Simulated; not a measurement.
# Ge2Co2La, a composed functional: a self-consistent calculation at fixed positions

Program: an electronic-structure code (development build), plane waves with its own PAW datasets. The cell is a known structure type with other elements put in, at an estimated volume. It was generated, and needn't be a real material.

## Input

Lengths are in Å, energies in eV and positions fractional. Keys for the starting density, mixing and convergence are left out.

```yaml
crystal:
  lattice:
    - [2.10857817, 3.65216301, 0.0]
    - [-2.10857817, 3.65216301, 0.0]
    - [0.0, 0.0, 6.88268857]
  atoms:
    - { symbol: Ge, position: [0.3333, 0.3334, 0.27192] }
    - { symbol: Ge, position: [0.6667, 0.6666, 0.72808] }
    - { symbol: Co, position: [0.3333, 0.3334, 0.6387] }
    - { symbol: Co, position: [0.6667, 0.6666, 0.3613] }
    - { symbol: La, position: [0.0, 0.0, 0.0] }
kpoints:
  mp_grid: { grid: [5, 5, 3], shift: [0.0, 0.0, 0.5] }
magnetization:
  spin_polarized: false
scf:
  occupations: { method: fermi_dirac }
  lower_state_search: "off"
hamiltonian:
  pseudopotentials: { kind: paw }
  xc: { exchange: rpbe, correlation: lda }
basis:
  ecutwfc: 420
```

## Result

- Free energy: -25318.9457 eV per cell, -5063.7891 eV per atom (its zero depends on the PAW datasets)
- Energy extrapolated to zero smearing: -25318.8478 eV per cell
- Valence electrons: 73
- k-points at the start of the run: 24
- Spin: not polarised

Electrons near each atom are the smooth valence density's integral over a sphere (radii in Å: Ge 1.40, Co 1.39, La 1.40). The spheres may overlap, only waves up to 11 Å⁻¹ are summed, and the values aren't ionic charges.

| Atom | Electrons |
|---|---|
| Ge 1 | 13.11 |
| Ge 2 | 13.11 |
| Co 3 | 16.49 |
| Co 4 | 16.49 |
| La 5 | 8.23 |

Long-wave Fourier components of the smooth valence density, as the integral over the cell of the density times exp(-iG·r), in electrons:

| h k l | d, Å | Re | Im |
|---|---|---|---|
| 0 0 1 | 6.883 | -15.3 | 0.00 |
| 0 1 0 | 3.652 | -19.2 | 0.00 |
| 1 0 0 | 3.652 | -19.2 | 0.00 |
| 1 1 0 | 3.652 | -19.2 | 0.00 |
| 0 0 2 | 3.441 | -19.8 | 0.00 |
| 0 1 1 | 3.226 | 14.3 | 0.00 |
| 0 1 -1 | 3.226 | 14.2 | 0.00 |
| 1 0 1 | 3.226 | 14.3 | 0.00 |
| 1 0 -1 | 3.226 | 14.2 | 0.00 |
| 1 1 1 | 3.226 | 14.2 | 0.00 |
| 1 1 -1 | 3.226 | 14.3 | 0.00 |
| 0 1 2 | 2.505 | -2.15 | 0.00 |
| 0 1 -2 | 2.505 | 28.5 | 0.00 |
| 1 0 2 | 2.505 | -2.17 | 0.00 |

This state isn't known to be the ground state. Spin polarisation was switched off, and a magnetic state may lie much lower.
